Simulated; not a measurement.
# Li5I6S2, RPBE: a self-consistent calculation at fixed positions

Program: an electronic-structure code (development build), plane waves with its own PAW datasets. The cell is a known structure type with other elements put in, then strained and with its atoms displaced. It was generated, and needn't be a real material.

## Input

Lengths are in Å, energies in eV and positions fractional. Keys for the starting density, mixing and convergence are left out.

```yaml
crystal:
  lattice:
    - [-0.013109, 4.243642, 0.082105]
    - [6.580679, -2.143002, -0.081546]
    - [1.94781, -0.272645, -13.42826]
  atoms:
    - { symbol: Li, position: [0.983229, 0.001836, 0.017316] }
    - { symbol: I, position: [0.389307, 0.779406, 0.937578] }
    - { symbol: I, position: [0.607538, 0.221233, 0.065915] }
    - { symbol: I, position: [0.124406, 0.248292, 0.771673] }
    - { symbol: I, position: [0.916654, 0.780989, 0.201914] }
    - { symbol: Li, position: [0.162792, 0.279062, 0.526971] }
    - { symbol: Li, position: [0.913374, 0.706098, 0.462512] }
    - { symbol: Li, position: [0.200045, 0.432864, 0.235409] }
    - { symbol: Li, position: [0.743355, 0.547393, 0.75566] }
    - { symbol: S, position: [0.286317, 0.564402, 0.395811] }
    - { symbol: S, position: [0.692833, 0.465543, 0.585768] }
    - { symbol: I, position: [0.425044, 0.857555, 0.627143] }
    - { symbol: I, position: [0.557515, 0.111391, 0.35056] }
kpoints:
  mp_grid: { grid: [5, 3, 2], shift: [0.5, 0.0, 0.5] }
magnetization:
  spin_polarized: false
scf:
  occupations: { method: fermi_dirac }
  lower_state_search: "off"
hamiltonian:
  pseudopotentials: { kind: paw }
  xc: rpbe
basis:
  ecutwfc: 420
```

## Result

- Free energy: -47976.5895 eV per cell, -3690.5069 eV per atom (its zero depends on the PAW datasets)
- Energy extrapolated to zero smearing: -47976.3509 eV per cell
- Valence electrons: 129
- k-points at the start of the run: 15
- Spin: not polarised

Electrons near each atom are the smooth valence density's integral over a sphere (radii in Å: Li 1.40, I 1.40, S 1.32). The spheres may overlap, only waves up to 11 Å⁻¹ are summed, and the values aren't ionic charges.

| Atom | Electrons |
|---|---|
| Li 1 | 2.71 |
| I 2 | 15.05 |
| I 3 | 15.08 |
| I 4 | 15.03 |
| I 5 | 15.03 |
| Li 6 | 2.60 |
| Li 7 | 2.86 |
| Li 8 | 2.41 |
| Li 9 | 2.49 |
| S 10 | 5.09 |
| S 11 | 5.11 |
| I 12 | 15.01 |
| I 13 | 15.01 |

Long-wave Fourier components of the smooth valence density, as its integral over the cell times exp(-iG·r), in electrons:

| h k l | d, Å | Re | Im |
|---|---|---|---|
| 0 0 1 | 13.408 | 4.33 | -2.26 |
| 0 0 2 | 6.704 | -5.07 | -5.73 |
| 0 1 0 | 6.500 | 16.4 | 2.32 |
| 0 1 1 | 6.226 | 6.02 | -5.76 |
| 0 1 -1 | 5.533 | 1.60 | 4.34 |
| 0 1 2 | 5.060 | 6.55 | 4.46 |
| 0 0 3 | 4.470 | 15.5 | -0.45 |
| 0 1 -2 | 4.353 | -6.24 | 5.44 |
| 1 -1 0 | 4.033 | -20.2 | -0.20 |
| 1 0 0 | 4.031 | -19.3 | -4.49 |
| 0 1 3 | 3.970 | -28.7 | -0.69 |
| 1 -1 -1 | 3.954 | 24.3 | -5.04 |
| 1 0 1 | 3.870 | 22.9 | 1.22 |
| 1 0 -1 | 3.851 | -18.1 | 3.62 |

This state isn't known to be the ground state.
